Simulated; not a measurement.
# Zn2AgAu, PBE: a self-consistent calculation at fixed positions

Program: an electronic-structure code (development build), plane waves with its own PAW datasets. The cell is strained, with displaced atoms. It was generated, and needn't be a real material.

## Input

Lengths are in Å, energies in eV and positions fractional. Keys for the starting density, mixing and convergence are left out.

```yaml
crystal:
  lattice:
    - [-0.004093, 3.145804, 3.129325]
    - [3.15479, -0.013701, 3.138933]
    - [3.165665, 3.166287, -0.024576]
  atoms:
    - { symbol: Zn, position: [0.260861, 0.249179, 0.212353] }
    - { symbol: Zn, position: [0.721108, 0.902329, 0.620411] }
    - { symbol: Ag, position: [0.102854, 0.88825, 0.000812] }
    - { symbol: Au, position: [0.565419, 0.45283, 0.506214] }
kpoints:
  mp_grid: { grid: [5, 5, 5], shift: [0.5, 0.5, 0.5] }
magnetization:
  spin_polarized: false
scf:
  occupations: { method: fermi_dirac, width: 0.0872 }
  lower_state_search: "off"
hamiltonian:
  pseudopotentials: { kind: paw }
  xc: pbe
basis:
  ecutwfc: 420
```

## Result

- Free energy: -27376.0019 eV per cell, -6844.0005 eV per atom (its zero depends on the PAW datasets)
- Energy extrapolated to zero smearing: -27375.9862 eV per cell
- Valence electrons: 62
- k-points at the start of the run: 63
- Spin: not polarised

Electrons near each atom are the smooth valence density's integral over a sphere (radii in Å: Zn 1.40, Ag 1.40, Au 1.40). The spheres may overlap, only waves up to 11 Å⁻¹ are summed, and the values aren't ionic charges.

| Atom | Electrons |
|---|---|
| Zn 1 | 11.49 |
| Zn 2 | 12.17 |
| Ag 3 | 18.30 |
| Au 4 | 18.23 |

Long-wave Fourier components of the smooth valence density, as its integral over the cell times exp(-iG·r), in electrons:

| h k l | d, Å | Re | Im |
|---|---|---|---|
| 0 0 1 | 3.667 | -3.88 | -2.20 |
| 0 1 0 | 3.650 | 5.50 | 1.25 |
| 1 0 0 | 3.635 | -3.36 | -3.28 |
| 1 1 1 | 3.629 | -0.41 | 2.65 |
| 1 0 1 | 3.163 | 8.16 | -22.1 |
| 0 1 1 | 3.162 | 4.88 | 10.7 |
| 1 1 0 | 3.146 | 10.4 | 5.96 |
| 0 1 -1 | 2.243 | 20.5 | 0.65 |
| 1 1 2 | 2.239 | 28.7 | 6.85 |
| 1 0 -1 | 2.236 | 27.7 | -14.9 |
| 1 -1 0 | 2.234 | 18.1 | -8.96 |
| 1 2 1 | 2.225 | 26.1 | 3.45 |
| 2 1 1 | 2.219 | 28.4 | -7.50 |
| 1 0 2 | 1.914 | 4.00 | 5.42 |

This state isn't known to be the ground state.
